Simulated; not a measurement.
# Si2EuAu2, PBEsol: a self-consistent calculation at fixed positions

Program: an electronic-structure code (development build), plane waves with its own PAW datasets. The cell is a slab in vacuum. It was generated, and needn't be a real material.

## Input

Lengths are in Å, energies in eV and positions fractional. Keys for the starting density, mixing and convergence are left out.

```yaml
crystal:
  lattice:
    - [5.774351, 0.0, 0.0]
    - [-2.829218, -5.142932, 0.0]
    - [0.0, 0.0, 12.719863]
  atoms:
    - { symbol: Si, position: [0.012483, 0.773264, 0.180597], spin: 0.0 }
    - { symbol: Si, position: [0.741287, 0.013883, 0.193699], spin: 0.0 }
    - { symbol: Eu, position: [0.403321, 0.388788, 0.17521], spin: 7.0 }
    - { symbol: Au, position: [0.895313, 0.375289, 0.049665], spin: 0.0 }
    - { symbol: Au, position: [0.387044, 0.845483, 0.049824], spin: 0.0 }
kpoints:
  mp_grid: { grid: [4, 4, 1], shift: [0.5, 0.5, 0.0] }
magnetization:
  spin_polarized: true
scf:
  occupations: { method: fermi_dirac }
  lower_state_search: "off"
hamiltonian:
  pseudopotentials: { kind: paw }
  xc: pbesol
basis:
  ecutwfc: 420
```

## Result

- Free energy: -35919.5441 eV per cell, -7183.9088 eV per atom (its zero depends on the PAW datasets)
- Energy extrapolated to zero smearing: -35919.4892 eV per cell
- Valence electrons: 63
- k-points at the start of the run: 8
- Spin: collinear
- Total spin moment of the cell: about 7.0 μB

Electrons near each atom are the smooth valence density's integral over a sphere (radii in Å: Si 1.40, Eu 1.40, Au 1.40). The spheres may overlap, only waves up to 11 Å⁻¹ are summed, and the values aren't ionic charges. The spin moments are the program's own, from other spheres that don't overlap.

| Atom | Electrons | Spin moment, μB |
|---|---|---|
| Si 1 | 3.04 | 0.00 |
| Si 2 | 3.07 | 0.00 |
| Eu 3 | 14.74 | 6.79 |
| Au 4 | 17.77 | 0.00 |
| Au 5 | 17.79 | 0.00 |

Long-wave Fourier components of the smooth valence density, as its integral over the cell times exp(-iG·r), in electrons:

| h k l | d, Å | Re | Im |
|---|---|---|---|
| 0 0 1 | 12.720 | 45.4 | -32.7 |
| 0 0 2 | 6.360 | 14.6 | -35.8 |
| 0 1 0 | 5.143 | -9.50 | -4.26 |
| 1 0 0 | 5.059 | -7.88 | -5.77 |
| 1 -1 0 | 5.011 | -17.9 | 4.84 |
| 0 1 1 | 4.768 | -10.5 | 5.81 |
| 0 1 -1 | 4.768 | -0.84 | -8.01 |
| 1 0 1 | 4.701 | -8.00 | 4.04 |
| 1 0 -1 | 4.701 | 1.27 | -10.4 |
| 1 -1 1 | 4.662 | -21.9 | 2.97 |
| 1 -1 -1 | 4.662 | -23.6 | 6.84 |
| 0 0 3 | 4.240 | 1.20 | -20.3 |
| 0 1 2 | 3.999 | -1.83 | 11.9 |
| 0 1 -2 | 3.999 | 5.92 | -2.39 |

This state isn't known to be the ground state.
